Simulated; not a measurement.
# NiCa2N2, PBE with spin-orbit coupling: a self-consistent calculation at fixed positions

Program: an electronic-structure code (development build), plane waves with its own PAW datasets. The cell is strained, with displaced atoms. It was generated, and needn't be a real material.

## Input

Lengths are in Å, energies in eV and positions fractional. Keys for the starting density, mixing and convergence are left out.

```yaml
crystal:
  lattice:
    - [0.065312, 3.52443, -0.095175]
    - [3.502401, 0.065312, 0.216855]
    - [1.4137, 1.957328, -5.649646]
  atoms:
    - { symbol: Ni, position: [0.99056, 0.003928, 0.003533], spin: 2, spin_axis: [0.2301, 0.31858, -0.91955] }
    - { symbol: Ca, position: [0.330587, 0.333779, 0.319738] }
    - { symbol: Ca, position: [0.689656, 0.656778, 0.6874] }
    - { symbol: "N", position: [0.137221, 0.144827, 0.706641] }
    - { symbol: "N", position: [0.836037, 0.847567, 0.285173] }
kpoints:
  mp_grid: { grid: [5, 5, 3], shift: [0.0, 0.5, 0.5] }
magnetization:
  noncollinear: true
  spin_orbit: true
scf:
  occupations: { method: fermi_dirac, width: 0.057 }
hamiltonian:
  pseudopotentials: { kind: paw_fr }
  xc: pbe
basis:
  ecutwfc: 420
```

## Result

- Free energy: -10244.1521 eV per cell, -2048.8304 eV per atom (its zero depends on the PAW datasets)
- Energy extrapolated to zero smearing: -10244.1390 eV per cell
- Valence electrons: 48
- k-points at the start of the run: 75
- Spin: spinor wavefunctions
- Total spin moment of the cell: about (1.2, 1.1, -0.1) μB

Electrons near each atom are the smooth valence density's integral over a sphere (radii in Å: Ni 1.38, Ca 1.40, N 1.02). The spheres may overlap, only waves up to 11 Å⁻¹ are summed, and the values aren't ionic charges. The spin moments are the program's own, under a smooth weight round each atom that overlaps its neighbours', so an atom can show some of a neighbour's spin and they needn't add up to the total.

| Atom | Electrons | Spin moment (x, y, z), μB |
|---|---|---|
| Ni 1 | 19.03 | 0.65, 0.60, -0.04 |
| Ca 2 | 8.78 | 0.05, 0.04, 0.00 |
| Ca 3 | 8.72 | 0.04, 0.04, 0.00 |
| N 4 | 5.00 | 0.27, 0.25, -0.02 |
| N 5 | 5.07 | 0.32, 0.29, -0.02 |

Long-wave Fourier components of the smooth valence density, as its integral over the cell times exp(-iG·r), in electrons:

| h k l | d, Å | Re | Im |
|---|---|---|---|
| 0 0 1 | 5.670 | 7.57 | -0.26 |
| 0 1 0 | 3.452 | 12.3 | -0.47 |
| 1 0 1 | 3.418 | 11.1 | 1.80 |
| 1 0 0 | 3.305 | 13.2 | 1.53 |
| 0 1 1 | 3.213 | 11.8 | -0.46 |
| 0 0 2 | 2.835 | 0.04 | -0.60 |
| 0 1 -1 | 2.740 | 17.3 | 0.51 |
| 1 0 2 | 2.655 | 16.8 | -1.62 |
| 1 1 1 | 2.528 | 27.6 | 0.42 |
| 1 0 -1 | 2.502 | 16.4 | 0.29 |
| 1 -1 0 | 2.422 | 26.6 | 0.51 |
| 0 1 2 | 2.411 | 16.0 | -1.35 |
| 1 1 0 | 2.353 | 5.16 | 0.38 |
| 1 -1 1 | 2.340 | 7.68 | 0.90 |

This state isn't known to be the ground state.
